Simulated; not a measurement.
# I2O2Sc2Te, r2SCAN: a self-consistent calculation at fixed positions

Program: an electronic-structure code (development build), plane waves with its own PAW datasets. The cell is a crystal's, with a point defect. It was generated, and needn't be a real material.

## Input

Lengths are in Å, energies in eV and positions fractional. Keys for the starting density, mixing and convergence are left out.

```yaml
crystal:
  lattice:
    - [4.122094, 0.107799, -0.01122]
    - [0.120059, 4.49269, 0.062688]
    - [-0.027493, 0.137921, 9.430314]
  atoms:
    - { symbol: I, position: [0.249881, 0.225121, 0.166408] }
    - { symbol: I, position: [0.723758, 0.745402, 0.844319] }
    - { symbol: O, position: [0.734477, 0.770529, 0.470281] }
    - { symbol: O, position: [0.277921, 0.268893, 0.529793] }
    - { symbol: Sc, position: [0.735804, 0.242572, 0.398761] }
    - { symbol: Sc, position: [0.286046, 0.723332, 0.590985] }
    - { symbol: Te, position: [0.257692, 0.791201, 0.004537] }
kpoints:
  mp_grid: { grid: [5, 4, 2], shift: [0.5, 0.0, 0.5] }
magnetization:
  spin_polarized: false
scf:
  occupations: { method: fermi_dirac, width: 0.0669 }
  lower_state_search: "off"
hamiltonian:
  pseudopotentials: { kind: paw }
  xc: r2scan
basis:
  ecutwfc: 500
```

## Result

- Free energy: -27470.3126 eV per cell, -3924.3304 eV per atom (its zero depends on the PAW datasets)
- Energy extrapolated to zero smearing: -27470.2821 eV per cell
- Valence electrons: 84
- k-points at the start of the run: 20
- Spin: not polarised

Electrons near each atom are the smooth valence density's integral over a sphere (radii in Å: I 1.40, O 0.95, Sc 1.40, Te 1.40). The spheres may overlap, only waves up to 11 Å⁻¹ are summed, and the values aren't ionic charges.

| Atom | Electrons |
|---|---|
| I 1 | 15.29 |
| I 2 | 15.34 |
| O 3 | 5.62 |
| O 4 | 5.62 |
| Sc 5 | 9.31 |
| Sc 6 | 9.37 |
| Te 7 | 14.55 |

Long-wave Fourier components of the smooth valence density, as its integral over the cell times exp(-iG·r), in electrons:

| h k l | d, Å | Re | Im |
|---|---|---|---|
| 0 0 1 | 9.427 | 3.67 | -1.52 |
| 0 0 2 | 4.714 | 16.7 | 0.46 |
| 0 1 0 | 4.487 | 3.89 | 12.0 |
| 1 0 0 | 4.118 | -6.53 | -11.7 |
| 0 1 1 | 4.097 | -22.9 | 8.69 |
| 0 1 -1 | 4.007 | 31.6 | 14.9 |
| 1 0 -1 | 3.783 | 12.1 | -8.27 |
| 1 0 1 | 3.764 | -8.64 | -12.6 |
| 0 1 2 | 3.298 | -8.29 | 11.7 |
| 0 1 -2 | 3.204 | 11.1 | 11.6 |
| 0 0 3 | 3.142 | -15.9 | 1.51 |
| 1 1 0 | 3.117 | -7.75 | -4.62 |
| 1 0 -2 | 3.111 | 32.4 | -8.41 |
| 1 0 2 | 3.091 | -35.8 | -9.56 |

This state isn't known to be the ground state.
